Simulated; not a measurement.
# Zn2F4, PBE: a self-consistent calculation at fixed positions

Program: an electronic-structure code (development build), plane waves with its own PAW datasets. The cell is strained, with displaced atoms. It was generated, and needn't be a real material.

## Input

Lengths are in Å, energies in eV and positions fractional. Keys for the starting density, mixing and convergence are left out.

```yaml
crystal:
  lattice:
    - [4.590367, 0.027201, -0.017719]
    - [0.027201, 4.698083, 0.004093]
    - [-0.011805, 0.002727, 3.117007]
  atoms:
    - { symbol: Zn, position: [0.011449, 0.015108, 0.993722] }
    - { symbol: Zn, position: [0.488454, 0.488869, 0.483885] }
    - { symbol: F, position: [0.268655, 0.308074, 0.999072] }
    - { symbol: F, position: [0.184714, 0.796295, 0.497953] }
    - { symbol: F, position: [0.692301, 0.719616, 0.021082] }
    - { symbol: F, position: [0.809282, 0.242757, 0.488245] }
kpoints:
  mp_grid: { grid: [4, 4, 6], shift: [0.0, 0.0, 0.5] }
magnetization:
  spin_polarized: false
scf:
  occupations: { method: fermi_dirac }
  lower_state_search: "off"
hamiltonian:
  pseudopotentials: { kind: paw }
  xc: pbe
basis:
  ecutwfc: 420
```

## Result

- Free energy: -9873.6888 eV per cell, -1645.6148 eV per atom (its zero depends on the PAW datasets)
- Energy extrapolated to zero smearing: -9873.6888 eV per cell
- Valence electrons: 52
- k-points at the start of the run: 48
- Spin: not polarised

Electrons near each atom are the smooth valence density's integral over a sphere (radii in Å: Zn 1.40, F 0.96). The spheres may overlap, only waves up to 11 Å⁻¹ are summed, and the values aren't ionic charges.

| Atom | Electrons |
|---|---|
| Zn 1 | 11.82 |
| Zn 2 | 11.73 |
| F 3 | 6.78 |
| F 4 | 6.75 |
| F 5 | 6.72 |
| F 6 | 6.76 |

Long-wave Fourier components of the smooth valence density, as its integral over the cell times exp(-iG·r), in electrons:

| h k l | d, Å | Re | Im |
|---|---|---|---|
| 0 1 0 | 4.698 | -1.40 | -1.55 |
| 1 0 0 | 4.590 | 1.86 | -1.66 |
| 1 1 0 | 3.303 | 18.4 | -1.75 |
| 1 -1 0 | 3.264 | 18.9 | 1.22 |
| 0 0 1 | 3.117 | 0.01 | -1.72 |
| 0 1 1 | 2.599 | 11.4 | 1.36 |
| 0 1 -1 | 2.595 | 10.7 | -0.97 |
| 1 0 -1 | 2.588 | 8.32 | -1.55 |
| 1 0 1 | 2.570 | 10.1 | 0.76 |
| 0 2 0 | 2.349 | -1.89 | 3.15 |
| 2 0 0 | 2.295 | -0.05 | -2.20 |
| 1 1 -1 | 2.272 | -16.3 | -1.24 |
| 1 1 1 | 2.262 | -16.8 | -1.88 |
| 1 -1 -1 | 2.262 | 16.2 | 3.75 |

This state isn't known to be the ground state.
